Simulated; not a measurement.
# F6KVCs2, r2SCAN: a self-consistent calculation at fixed positions

Program: an electronic-structure code (development build), plane waves with its own PAW datasets. The cell is strained, with displaced atoms. It was generated, and needn't be a real material.

## Input

Lengths are in Å, energies in eV and positions fractional. Keys for the starting density, mixing and convergence are left out.

```yaml
crystal:
  lattice:
    - [-0.06348, 4.73273, 4.654358]
    - [4.611101, -0.147607, 4.738485]
    - [4.393688, 4.599444, 0.069806]
  atoms:
    - { symbol: F, position: [0.817443, 0.177293, 0.210732] }
    - { symbol: F, position: [0.247706, 0.776645, 0.231107] }
    - { symbol: F, position: [0.203384, 0.832836, 0.782313] }
    - { symbol: F, position: [0.814687, 0.209786, 0.800218] }
    - { symbol: F, position: [0.227238, 0.198824, 0.80369] }
    - { symbol: F, position: [0.789772, 0.746786, 0.262903] }
    - { symbol: K, position: [0.508746, 0.501049, 0.493294] }
    - { symbol: V, position: [0.010536, 0.999078, 0.981337] }
    - { symbol: Cs, position: [0.25755, 0.246674, 0.279259] }
    - { symbol: Cs, position: [0.718204, 0.787784, 0.754049] }
kpoints:
  mp_grid: { grid: [4, 3, 4], shift: [0.5, 0.5, 0.5] }
magnetization:
  spin_polarized: false
scf:
  occupations: { method: fermi_dirac }
  lower_state_search: "off"
hamiltonian:
  pseudopotentials: { kind: paw }
  xc: r2scan
basis:
  ecutwfc: 500
```

## Result

- Free energy: -20701.6466 eV per cell, -2070.1647 eV per atom (its zero depends on the PAW datasets)
- Energy extrapolated to zero smearing: -20701.5077 eV per cell
- Valence electrons: 82
- k-points at the start of the run: 24
- Spin: not polarised

Electrons near each atom are the smooth valence density's integral over a sphere (radii in Å: F 0.96, K 1.40, V 1.40, Cs 1.40). The spheres may overlap, only waves up to 11 Å⁻¹ are summed, and the values aren't ionic charges.

| Atom | Electrons |
|---|---|
| F 1 | 6.77 |
| F 2 | 6.70 |
| F 3 | 6.85 |
| F 4 | 6.78 |
| F 5 | 6.74 |
| F 6 | 6.71 |
| K 7 | 7.86 |
| V 8 | 13.80 |
| Cs 9 | 6.68 |
| Cs 10 | 6.68 |

Long-wave Fourier components of the smooth valence density, as its integral over the cell times exp(-iG·r), in electrons:

| h k l | d, Å | Re | Im |
|---|---|---|---|
| 0 1 0 | 5.535 | 16.2 | 0.26 |
| 1 0 0 | 5.400 | 12.1 | -1.39 |
| 1 1 1 | 5.305 | 14.7 | -0.84 |
| 0 0 1 | 5.196 | 10.0 | 0.28 |
| 1 0 1 | 4.733 | 20.3 | 0.24 |
| 1 1 0 | 4.660 | 19.4 | -5.34 |
| 0 1 1 | 4.526 | 22.6 | 2.57 |
| 1 -1 0 | 3.375 | 14.7 | 0.61 |
| 0 1 -1 | 3.323 | 11.4 | -7.55 |
| 2 1 1 | 3.318 | 12.5 | 3.61 |
| 1 2 1 | 3.302 | 14.0 | -3.81 |
| 1 0 -1 | 3.194 | 11.5 | -2.84 |
| 1 1 2 | 3.177 | 11.8 | 0.70 |
| 1 -1 1 | 2.899 | 2.32 | 2.04 |

This state isn't known to be the ground state.
